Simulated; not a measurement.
# Ba4Ga16, PBE: a self-consistent calculation at fixed positions

Program: an electronic-structure code (development build), plane waves with its own PAW datasets. The cell is a crystal's, with a point defect. It was generated, and needn't be a real material.

## Input

Lengths are in Å, energies in eV and positions fractional. Keys for the starting density, mixing and convergence are left out.

```yaml
crystal:
  lattice:
    - [2.301808, 6.98616, 5.604339]
    - [6.959025, -2.322248, 5.573538]
    - [2.295028, 2.292058, -5.555082]
  atoms:
    - { symbol: Ba, position: [0.360405, 0.42646, 0.300878] }
    - { symbol: Ga, position: [0.36486, 0.924558, 0.840119] }
    - { symbol: Ga, position: [0.853054, 0.16438, 0.545696] }
    - { symbol: Ga, position: [0.896098, 0.712556, 0.064386] }
    - { symbol: Ga, position: [0.130759, 0.310995, 0.918574] }
    - { symbol: Ga, position: [0.141472, 0.78391, 0.439865] }
    - { symbol: Ga, position: [0.629072, 0.007149, 0.17866] }
    - { symbol: Ga, position: [0.658771, 0.562537, 0.694446] }
    - { symbol: Ga, position: [0.191548, 0.094548, 0.514603] }
    - { symbol: Ga, position: [0.186277, 0.586159, 0.035513] }
    - { symbol: Ga, position: [0.720155, 0.336281, 0.274794] }
    - { symbol: Ga, position: [0.683069, 0.835055, 0.768121] }
    - { symbol: Ga, position: [0.291963, 0.148242, 0.209219] }
    - { symbol: Ga, position: [0.305771, 0.660258, 0.700072] }
    - { symbol: Ga, position: [0.814202, 0.392936, 0.002636] }
    - { symbol: Ga, position: [0.798459, 0.922289, 0.460297] }
    - { symbol: Ga, position: [0.006178, 0.001837, 0.002336] }
    - { symbol: Ba, position: [0.984023, 0.550899, 0.487622] }
    - { symbol: Ba, position: [0.50903, 0.290835, 0.753731] }
    - { symbol: Ba, position: [0.518887, 0.764534, 0.237274] }
kpoints:
  mp_grid: { grid: [2, 3, 3], shift: [0.0, 0.5, 0.5] }
magnetization:
  spin_polarized: false
scf:
  occupations: { method: fermi_dirac, width: 0.0134 }
  lower_state_search: "off"
hamiltonian:
  pseudopotentials: { kind: paw }
  xc: pbe
basis:
  ecutwfc: 420
```

## Result

- Free energy: -84326.8265 eV per cell, -4216.3413 eV per atom (its zero depends on the PAW datasets)
- Energy extrapolated to zero smearing: -84326.8238 eV per cell
- Valence electrons: 248
- k-points at the start of the run: 10
- Spin: not polarised

Electrons near each atom are the smooth valence density's integral over a sphere (radii in Å: Ba 1.40, Ga 1.40). The spheres may overlap, only waves up to 11 Å⁻¹ are summed, and the values aren't ionic charges.

| Atom | Electrons |
|---|---|
| Ba 1 | 7.76 |
| Ga 2 | 11.95 |
| Ga 3 | 11.94 |
| Ga 4 | 11.95 |
| Ga 5 | 11.92 |
| Ga 6 | 12.03 |
| Ga 7 | 12.06 |
| Ga 8 | 11.92 |
| Ga 9 | 11.87 |
| Ga 10 | 12.21 |
| Ga 11 | 12.03 |
| Ga 12 | 12.04 |
| Ga 13 | 12.14 |
| Ga 14 | 12.18 |
| Ga 15 | 11.96 |
| Ga 16 | 12.21 |
| Ga 17 | 11.53 |
| Ba 18 | 7.45 |
| Ba 19 | 7.41 |
| Ba 20 | 7.41 |

Long-wave Fourier components of the smooth valence density, as the integral over the cell of the density times exp(-iG·r), in electrons:

| h k l | d, Å | Re | Im |
|---|---|---|---|
| 1 0 0 | 8.603 | 11.3 | 4.12 |
| 0 1 0 | 8.165 | 10.1 | 8.86 |
| 1 1 0 | 7.243 | 0.14 | -2.48 |
| 0 0 1 | 6.037 | 7.93 | -2.09 |
| 0 1 -1 | 5.777 | 3.59 | 5.31 |
| 1 1 -1 | 5.569 | -48.4 | -9.80 |
| 1 -1 0 | 5.132 | -2.07 | 3.21 |
| 1 0 -1 | 5.053 | -0.33 | 2.25 |
| 1 0 1 | 4.837 | 7.60 | -11.8 |
| 2 1 0 | 4.466 | 7.90 | 10.7 |
| 2 0 0 | 4.301 | -49.4 | -6.99 |
| 1 2 0 | 4.279 | -39.2 | -6.60 |
| 1 -1 1 | 4.275 | -21.8 | 7.13 |
| 0 1 1 | 4.267 | -29.4 | -10.6 |

This state isn't known to be the ground state.
